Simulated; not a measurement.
# B4Ce2Cd2, r2SCAN: a self-consistent calculation at fixed positions

Program: an electronic-structure code (development build), plane waves with its own PAW datasets. The cell is a known structure type with other elements put in, at an estimated volume. It was generated, and needn't be a real material.

## Input

Lengths are in Å, energies in eV and positions fractional. Keys for the starting density, mixing and convergence are left out.

```yaml
crystal:
  lattice:
    - [3.95890669, 0.0, 0.0]
    - [1.97945384, -8.43657946, 0.0]
    - [0.0, 0.0, -3.88490736]
  atoms:
    - { symbol: B, position: [0.465, 0.07, 0.75] }
    - { symbol: B, position: [0.535, 0.93, 0.25] }
    - { symbol: Ce, position: [0.1013, 0.7974, 0.75] }
    - { symbol: Ce, position: [0.8987, 0.2026, 0.25] }
    - { symbol: B, position: [0.3246, 0.3508, 0.75] }
    - { symbol: B, position: [0.6754, 0.6492, 0.25] }
    - { symbol: Cd, position: [0.751, 0.498, 0.75] }
    - { symbol: Cd, position: [0.249, 0.502, 0.25] }
kpoints:
  mp_grid: { grid: [5, 2, 5], shift: [0.5, 0.5, 0.0] }
magnetization:
  spin_polarized: false
scf:
  occupations: { method: fermi_dirac }
  lower_state_search: standard
hamiltonian:
  pseudopotentials: { kind: paw }
  xc: r2scan
basis:
  ecutwfc: 500
```

## Result

- Free energy: -30339.2483 eV per cell, -3792.4060 eV per atom (its zero depends on the PAW datasets)
- Energy extrapolated to zero smearing: -30339.1002 eV per cell
- Valence electrons: 76
- k-points at the start of the run: 15
- Spin: not polarised

Electrons near each atom are the smooth valence density's integral over a sphere (radii in Å: B 1.15, Ce 1.40, Cd 1.40). The spheres may overlap, only waves up to 11 Å⁻¹ are summed, and the values aren't ionic charges.

| Atom | Electrons |
|---|---|
| B 1 | 2.34 |
| B 2 | 2.34 |
| Ce 3 | 9.26 |
| Ce 4 | 9.26 |
| B 5 | 2.65 |
| B 6 | 2.65 |
| Cd 7 | 19.31 |
| Cd 8 | 19.31 |

Long-wave Fourier components of the smooth valence density, as its integral over the cell times exp(-iG·r), in electrons:

| h k l | d, Å | Re | Im |
|---|---|---|---|
| 0 1 0 | 8.437 | -29.8 | 0.00 |
| 0 2 0 | 4.218 | 21.8 | 0.00 |
| 1 0 0 | 3.854 | 5.27 | 0.00 |
| 1 1 0 | 3.854 | 5.27 | 0.00 |
| 0 1 1 | 3.529 | -6.30 | 0.00 |
| 0 1 -1 | 3.529 | 6.30 | 0.00 |
| 1 2 0 | 3.237 | -3.12 | 0.00 |
| 1 -1 0 | 3.237 | -3.13 | 0.00 |
| 0 2 1 | 2.858 | -5.73 | 0.00 |
| 0 2 -1 | 2.858 | 5.73 | 0.00 |
| 0 3 0 | 2.812 | -28.7 | 0.00 |
| 1 0 1 | 2.736 | -18.2 | 0.00 |
| 1 0 -1 | 2.736 | 18.2 | 0.00 |
| 1 1 1 | 2.736 | 18.2 | 0.00 |

This state isn't known to be the ground state.
